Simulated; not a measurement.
# Zn2I4AgMgSb, r2SCAN: a self-consistent calculation at fixed positions

Program: an electronic-structure code (development build), plane waves with its own PAW datasets. The cell is a stack of two films. It was generated, and needn't be a real material.

## Input

Lengths are in Å, energies in eV and positions fractional. Keys for the starting density, mixing and convergence are left out.

```yaml
crystal:
  lattice:
    - [6.691875, 0.036893, -0.070625]
    - [0.025044, 4.577052, -0.030274]
    - [-0.108286, -0.068381, 10.292727]
  atoms:
    - { symbol: Zn, position: [0.1361, 0.040601, 0.063945] }
    - { symbol: Zn, position: [0.119364, 0.553259, 0.407091] }
    - { symbol: I, position: [0.371255, 0.987626, 0.291951] }
    - { symbol: I, position: [0.359858, 0.47755, 0.61179] }
    - { symbol: I, position: [0.869894, 0.521317, 0.166377] }
    - { symbol: I, position: [0.839585, 0.994773, 0.506772] }
    - { symbol: Ag, position: [0.323341, 0.904385, 0.818778] }
    - { symbol: Mg, position: [0.55449, 0.391533, 0.813609] }
    - { symbol: Sb, position: [0.055243, 0.315332, 0.820012] }
kpoints:
  mp_grid: { grid: [3, 4, 2], shift: [0.5, 0.5, 0.0] }
magnetization:
  spin_polarized: false
scf:
  occupations: { method: fermi_dirac, width: 0.0259 }
  lower_state_search: "off"
hamiltonian:
  pseudopotentials: { kind: paw }
  xc: r2scan
total_charge: -1
basis:
  ecutwfc: 500
```

## Result

- Free energy: -52786.3486 eV per cell, -5865.1498 eV per atom (its zero depends on the PAW datasets)
- Energy extrapolated to zero smearing: -52786.3395 eV per cell
- Valence electrons: 137
- k-points at the start of the run: 12
- Spin: not polarised

Electrons near each atom are the smooth valence density's integral over a sphere (radii in Å: Zn 1.40, I 1.40, Ag 1.40, Mg 1.40, Sb 1.40). The spheres may overlap, only waves up to 11 Å⁻¹ are summed, and the values aren't ionic charges.

| Atom | Electrons |
|---|---|
| Zn 1 | 10.93 |
| Zn 2 | 10.90 |
| I 3 | 15.09 |
| I 4 | 15.27 |
| I 5 | 15.10 |
| I 6 | 15.10 |
| Ag 7 | 18.17 |
| Mg 8 | 8.95 |
| Sb 9 | 13.09 |

Long-wave Fourier components of the smooth valence density, as its integral over the cell times exp(-iG·r), in electrons:

| h k l | d, Å | Re | Im |
|---|---|---|---|
| 0 0 1 | 10.290 | -6.12 | 8.95 |
| 1 0 0 | 6.691 | 9.85 | -31.4 |
| 1 0 -1 | 5.664 | -7.96 | 10.9 |
| 1 0 1 | 5.556 | 18.9 | -19.1 |
| 0 0 2 | 5.145 | -15.8 | 10.1 |
| 0 1 0 | 4.577 | 2.68 | -4.72 |
| 0 1 -1 | 4.202 | -5.94 | -0.29 |
| 0 1 1 | 4.162 | 14.8 | -11.8 |
| 1 0 -2 | 4.120 | 2.79 | 19.1 |
| 1 0 2 | 4.038 | 34.5 | 8.73 |
| 1 1 0 | 3.796 | -2.75 | -15.9 |
| 1 -1 0 | 3.759 | -10.3 | -4.38 |
| 1 1 -1 | 3.588 | -1.70 | -62.9 |
| 1 1 1 | 3.536 | -8.76 | -19.2 |

This state isn't known to be the ground state.
